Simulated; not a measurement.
# CaSn3Ge, LDA: a self-consistent calculation at fixed positions

Program: an electronic-structure code (development build), plane waves with its own PAW datasets. The cell is a crystal's, with a point defect. It was generated, and needn't be a real material.

## Input

Lengths are in Å, energies in eV and positions fractional. Keys for the starting density, mixing and convergence are left out.

```yaml
crystal:
  lattice:
    - [5.058284, -0.293256, 0.028049]
    - [-0.293256, 4.879358, 0.241619]
    - [0.028049, 0.241619, 5.067362]
  atoms:
    - { symbol: Ca, position: [0.97868, 0.982695, 0.010358] }
    - { symbol: Sn, position: [0.960115, 0.483927, 0.473589] }
    - { symbol: Sn, position: [0.512839, 0.012521, 0.463034] }
    - { symbol: Sn, position: [0.506629, 0.482206, 0.986623] }
    - { symbol: Ge, position: [0.934985, 0.47659, 0.997957] }
kpoints:
  mp_grid: { grid: [4, 4, 4], shift: [0.0, 0.0, 0.5] }
magnetization:
  spin_polarized: false
scf:
  occupations: { method: gaussian, width: 0.1594 }
  lower_state_search: "off"
hamiltonian:
  pseudopotentials: { kind: paw }
  xc: lda
basis:
  ecutwfc: 420
```

## Result

- Free energy: -23624.4477 eV per cell, -4724.8895 eV per atom (its zero depends on the PAW datasets)
- Energy extrapolated to zero smearing: -23624.4330 eV per cell
- Valence electrons: 66
- k-points at the start of the run: 32
- Spin: not polarised

Electrons near each atom are the smooth valence density's integral over a sphere (radii in Å: Ca 1.40, Sn 1.40, Ge 1.40). The spheres may overlap, only waves up to 11 Å⁻¹ are summed, and the values aren't ionic charges.

| Atom | Electrons |
|---|---|
| Ca 1 | 8.79 |
| Sn 2 | 12.36 |
| Sn 3 | 12.17 |
| Sn 4 | 12.51 |
| Ge 5 | 13.78 |

Long-wave Fourier components of the smooth valence density, as its integral over the cell times exp(-iG·r), in electrons:

| h k l | d, Å | Re | Im |
|---|---|---|---|
| 0 0 1 | 5.048 | 9.04 | -3.87 |
| 1 0 0 | 5.031 | 7.25 | 9.98 |
| 0 1 0 | 4.837 | -15.1 | -4.13 |
| 1 -1 0 | 3.714 | -13.5 | -5.47 |
| 0 1 1 | 3.678 | -13.7 | -2.26 |
| 1 0 1 | 3.599 | 7.59 | 2.06 |
| 1 0 -1 | 3.529 | 6.43 | 2.95 |
| 0 1 -1 | 3.333 | -12.7 | 1.57 |
| 1 1 0 | 3.297 | -11.0 | -4.94 |
| 1 -1 -1 | 3.082 | 20.6 | -5.93 |
| 1 -1 1 | 2.909 | 19.4 | 0.89 |
| 1 1 1 | 2.867 | 19.6 | 1.48 |
| 1 1 -1 | 2.665 | 18.2 | -4.72 |
| 0 0 2 | 2.524 | 33.1 | 6.05 |

This state isn't known to be the ground state.
